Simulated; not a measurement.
# C4Ce, r2SCAN: a self-consistent calculation at fixed positions

Program: an electronic-structure code (development build), plane waves with its own PAW datasets. The system is an isolated atom, molecule or cluster in a periodic box.

## Input

Lengths are in Å, energies in eV and positions fractional. Keys for the starting density, mixing and convergence are left out.

```yaml
crystal:
  lattice:
    - [15.128764, 0.0, 0.0]
    - [0.0, 15.128764, 0.0]
    - [0.0, 0.0, 15.128764]
  atoms:
    - { symbol: C, position: [0.37746127, 0.37746127, 0.5] }
    - { symbol: Ce, position: [0.5, 0.5, 0.5], spin: 1 }
    - { symbol: C, position: [0.62253873, 0.37746127, 0.5] }
    - { symbol: C, position: [0.37746127, 0.62253873, 0.5] }
    - { symbol: C, position: [0.62253873, 0.62253873, 0.5] }
kpoints:
  mp_grid: { grid: [1, 1, 1], shift: [0.0, 0.0, 0.0] }
magnetization:
  spin_polarized: true
scf:
  occupations: { method: cold, width: 0.0124 }
hamiltonian:
  pseudopotentials: { kind: paw }
  xc: r2scan
basis:
  ecutwfc: 500
```

## Result

- Free energy: -7573.2513 eV per cell, -1514.6503 eV per atom (its zero depends on the PAW datasets)
- Energy extrapolated to zero smearing: -7573.2513 eV per cell
- Valence electrons: 28
- k-points at the start of the run: 1 (the crystal's symmetry wasn't imposed)
- Spin: collinear
- Total spin moment of the cell: about 0.0 μB

Electrons near each atom are the smooth valence density's integral over a sphere (radii in Å: C 1.06, Ce 1.40). The spheres may overlap, only waves up to 11 Å⁻¹ are summed, and the values aren't ionic charges. The spin moments are the program's own, from other spheres that don't overlap.

| Atom | Electrons | Spin moment, μB |
|---|---|---|
| C 1 | 3.08 | 1.85 |
| Ce 2 | 9.18 | 0.00 |
| C 3 | 3.08 | -1.85 |
| C 4 | 3.08 | -1.85 |
| C 5 | 3.08 | 1.85 |

Long-wave Fourier components of the smooth valence density, as its integral over the cell times exp(-iG·r), in electrons:

| h k l | d, Å | Re | Im |
|---|---|---|---|
| 0 0 1 | 15.129 | -27.2 | 0.00 |
| 0 1 0 | 15.129 | -22.5 | 0.00 |
| 1 0 0 | 15.129 | -22.5 | 0.00 |
| 0 1 1 | 10.698 | 21.8 | 0.00 |
| 0 1 -1 | 10.698 | 21.8 | 0.00 |
| 1 0 1 | 10.698 | 21.8 | 0.00 |
| 1 0 -1 | 10.698 | 21.8 | 0.00 |
| 1 1 0 | 10.698 | 18.5 | 0.00 |
| 1 -1 0 | 10.698 | 18.5 | 0.00 |
| 1 1 1 | 8.735 | -17.9 | 0.00 |
| 1 1 -1 | 8.735 | -17.9 | 0.00 |
| 1 -1 1 | 8.735 | -17.9 | 0.00 |
| 1 -1 -1 | 8.735 | -17.9 | 0.00 |
| 0 0 2 | 7.564 | 24.9 | 0.00 |

This state isn't known to be the ground state.
